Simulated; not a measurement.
# Bi2Pd2, PBE: a self-consistent calculation at fixed positions

Program: an electronic-structure code (development build), plane waves with its own PAW datasets. The cell is a slab in vacuum. It was generated, and needn't be a real material.

## Input

Lengths are in Å, energies in eV and positions fractional. Keys for the starting density, mixing and convergence are left out.

```yaml
crystal:
  lattice:
    - [5.766436, 0.0, 0.0]
    - [-0.085021, 4.315652, 0.0]
    - [0.0, 0.0, 19.30535539]
  atoms:
    - { symbol: Bi, position: [0.257493, 0.258806, 0.44029234] }
    - { symbol: Bi, position: [0.76022, 0.263105, 0.55970767] }
    - { symbol: Pd, position: [0.016507, 0.767345, 0.50150776], spin: 1.0 }
    - { symbol: Pd, position: [0.518842, 0.771533, 0.50378573], spin: 1.0 }
kpoints:
  mp_grid: { grid: [3, 4, 1], shift: [0.0, 0.5, 0.0] }
magnetization:
  spin_polarized: true
scf:
  occupations: { method: gaussian, width: 0.0158 }
hamiltonian:
  pseudopotentials: { kind: paw }
  xc: pbe
efield:
  axis: 3
  dipole_correction: true
  amplitude: 0.112
basis:
  ecutwfc: 420
```

## Result

- Free energy: -38738.3626 eV per cell, -9684.5907 eV per atom (its zero depends on the PAW datasets)
- Energy extrapolated to zero smearing: -38738.3626 eV per cell
- Valence electrons: 66
- k-points at the start of the run: 6
- Spin: collinear, with every site's spin moment under 0.01 μB

Electrons near each atom are the smooth valence density's integral over a sphere (radii in Å: Bi 1.40, Pd 1.40). The spheres may overlap, only waves up to 11 Å⁻¹ are summed, and the values aren't ionic charges.

| Atom | Electrons |
|---|---|
| Bi 1 | 12.75 |
| Bi 2 | 12.77 |
| Pd 3 | 17.20 |
| Pd 4 | 17.20 |

Long-wave Fourier components of the smooth valence density, as its integral over the cell times exp(-iG·r), in electrons:

| h k l | d, Å | Re | Im |
|---|---|---|---|
| 0 0 1 | 19.305 | -63.0 | 0.57 |
| 0 0 2 | 9.653 | 54.8 | -1.12 |
| 0 0 3 | 6.435 | -43.5 | 1.61 |
| 1 0 0 | 5.765 | 0.23 | 0.20 |
| 1 0 1 | 5.524 | -8.98 | 0.05 |
| 1 0 -1 | 5.524 | 8.53 | -0.47 |
| 1 0 2 | 4.950 | 15.7 | -0.21 |
| 1 0 -2 | 4.950 | -15.4 | 0.64 |
| 0 0 4 | 4.826 | 31.7 | -2.00 |
| 0 1 0 | 4.316 | 2.07 | 7.56 |
| 1 0 3 | 4.294 | -19.2 | 0.22 |
| 1 0 -3 | 4.294 | 18.9 | -0.65 |
| 0 1 1 | 4.212 | -2.64 | -9.05 |
| 0 1 -1 | 4.212 | -1.67 | -8.97 |

This state isn't known to be the ground state.
